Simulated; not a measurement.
# Cs2CePtO6, r2SCAN: a self-consistent calculation at fixed positions

Program: an electronic-structure code (development build), plane waves with its own PAW datasets. The cell is a known structure type with other elements put in, at an estimated volume. It was generated, and needn't be a real material.

## Input

Lengths are in Å, energies in eV and positions fractional. Keys for the starting density, mixing and convergence are left out.

```yaml
crystal:
  lattice:
    - [0.0, 4.406973, 4.406973]
    - [4.406973, 0.0, 4.406973]
    - [4.406973, 4.406973, 0.0]
  atoms:
    - { symbol: Cs, position: [0.25, 0.25, 0.25] }
    - { symbol: Cs, position: [0.75, 0.75, 0.75] }
    - { symbol: Ce, position: [0.5, 0.5, 0.5] }
    - { symbol: Pt, position: [0.0, 0.0, 0.0] }
    - { symbol: O, position: [0.752, 0.248, 0.248] }
    - { symbol: O, position: [0.248, 0.752, 0.248] }
    - { symbol: O, position: [0.248, 0.752, 0.752] }
    - { symbol: O, position: [0.752, 0.248, 0.752] }
    - { symbol: O, position: [0.248, 0.248, 0.752] }
    - { symbol: O, position: [0.752, 0.752, 0.248] }
kpoints:
  mp_grid: { grid: [4, 4, 4], shift: [0.0, 0.0, 0.0] }
magnetization:
  spin_polarized: false
scf:
  occupations: { method: fermi_dirac }
  lower_state_search: standard
hamiltonian:
  pseudopotentials: { kind: paw }
  xc: r2scan
basis:
  ecutwfc: 500
```

## Result

- Free energy: -33909.4476 eV per cell, -3390.9448 eV per atom (its zero depends on the PAW datasets)
- Energy extrapolated to zero smearing: -33909.2869 eV per cell
- Valence electrons: 84
- k-points at the start of the run: 8
- Spin: not polarised

Electrons near each atom are the smooth valence density's integral over a sphere (radii in Å: Cs 1.40, Ce 1.40, Pt 1.40, O 0.95). The spheres may overlap, only waves up to 11 Å⁻¹ are summed, and the values aren't ionic charges.

| Atom | Electrons |
|---|---|
| Cs 1 | 6.72 |
| Cs 2 | 6.72 |
| Ce 3 | 9.52 |
| Pt 4 | 16.54 |
| O 5 | 5.54 |
| O 6 | 5.54 |
| O 7 | 5.54 |
| O 8 | 5.54 |
| O 9 | 5.54 |
| O 10 | 5.54 |

Long-wave Fourier components of the smooth valence density, as its integral over the cell times exp(-iG·r), in electrons:

| h k l | d, Å | Re | Im |
|---|---|---|---|
| 0 0 1 | 5.089 | 6.84 | 0.00 |
| 0 1 0 | 5.089 | 6.84 | 0.00 |
| 1 0 0 | 5.089 | 6.84 | 0.00 |
| 1 1 1 | 5.089 | 6.84 | 0.00 |
| 0 1 1 | 4.407 | 21.0 | 0.00 |
| 1 0 1 | 4.407 | 21.0 | 0.00 |
| 1 1 0 | 4.407 | 21.0 | 0.00 |
| 0 1 -1 | 3.116 | 12.9 | 0.00 |
| 1 0 -1 | 3.116 | 12.9 | 0.00 |
| 1 1 2 | 3.116 | 12.9 | 0.00 |
| 1 2 1 | 3.116 | 12.9 | 0.00 |
| 1 -1 0 | 3.116 | 12.9 | 0.00 |
| 2 1 1 | 3.116 | 12.9 | 0.00 |
| 0 1 2 | 2.658 | 5.75 | 0.00 |

This state isn't known to be the ground state.
